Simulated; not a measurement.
# CdIn2Te4, r2SCAN: a self-consistent calculation at fixed positions

Program: an electronic-structure code (development build), plane waves with its own PAW datasets. The cell is disordered. It was generated, and needn't be a real material.

## Input

Lengths are in Å, energies in eV and positions fractional. Keys for the starting density, mixing and convergence are left out.

```yaml
crystal:
  lattice:
    - [6.526115, -1.722602, 0.27927]
    - [-0.339164, 6.496586, -0.44081]
    - [-0.620521, -0.489728, 6.377578]
  atoms:
    - { symbol: Cd, position: [0.339549, 0.036752, 0.803418] }
    - { symbol: In, position: [0.012792, 0.277349, 0.050419] }
    - { symbol: In, position: [0.461927, 0.055743, 0.308409] }
    - { symbol: Te, position: [0.800035, 0.570291, 0.385556] }
    - { symbol: Te, position: [0.318321, 0.568749, 0.489093] }
    - { symbol: Te, position: [0.854182, 0.70567, 0.905058] }
    - { symbol: Te, position: [0.936399, 0.110619, 0.526928] }
kpoints:
  mp_grid: { grid: [3, 3, 3], shift: [0.0, 0.0, 0.5] }
magnetization:
  spin_polarized: false
scf:
  occupations: { method: fermi_dirac }
  lower_state_search: "off"
hamiltonian:
  pseudopotentials: { kind: paw }
  xc: r2scan
basis:
  ecutwfc: 500
```

## Result

- Free energy: -47469.7148 eV per cell, -6781.3878 eV per atom (its zero depends on the PAW datasets)
- Energy extrapolated to zero smearing: -47469.6208 eV per cell
- Valence electrons: 110
- k-points at the start of the run: 14
- Spin: not polarised

Electrons near each atom are the smooth valence density's integral over a sphere (radii in Å: Cd 1.40, In 1.40, Te 1.40). The spheres may overlap, only waves up to 11 Å⁻¹ are summed, and the values aren't ionic charges.

| Atom | Electrons |
|---|---|
| Cd 1 | 18.52 |
| In 2 | 11.22 |
| In 3 | 11.22 |
| Te 4 | 13.88 |
| Te 5 | 13.92 |
| Te 6 | 13.92 |
| Te 7 | 13.93 |

Long-wave Fourier components of the smooth valence density, as its integral over the cell times exp(-iG·r), in electrons:

| h k l | d, Å | Re | Im |
|---|---|---|---|
| 1 0 0 | 6.408 | 10.5 | -1.76 |
| 0 0 1 | 6.345 | -13.9 | 3.21 |
| 0 1 0 | 6.130 | 7.68 | -2.62 |
| 1 -1 0 | 5.350 | 0.21 | -10.5 |
| 0 1 -1 | 4.797 | 12.2 | -15.7 |
| 1 0 -1 | 4.700 | -4.15 | -0.28 |
| 1 0 1 | 4.339 | 18.1 | 2.69 |
| 1 -1 1 | 4.237 | 8.74 | -8.86 |
| 0 1 1 | 4.101 | 3.51 | 13.5 |
| 1 -1 -1 | 3.957 | -9.06 | -21.3 |
| 1 1 0 | 3.864 | -21.0 | -18.6 |
| 1 1 -1 | 3.538 | -25.2 | -5.43 |
| 2 -1 0 | 3.298 | 26.4 | 29.0 |
| 2 0 0 | 3.204 | -1.19 | 44.9 |

This state isn't known to be the ground state.
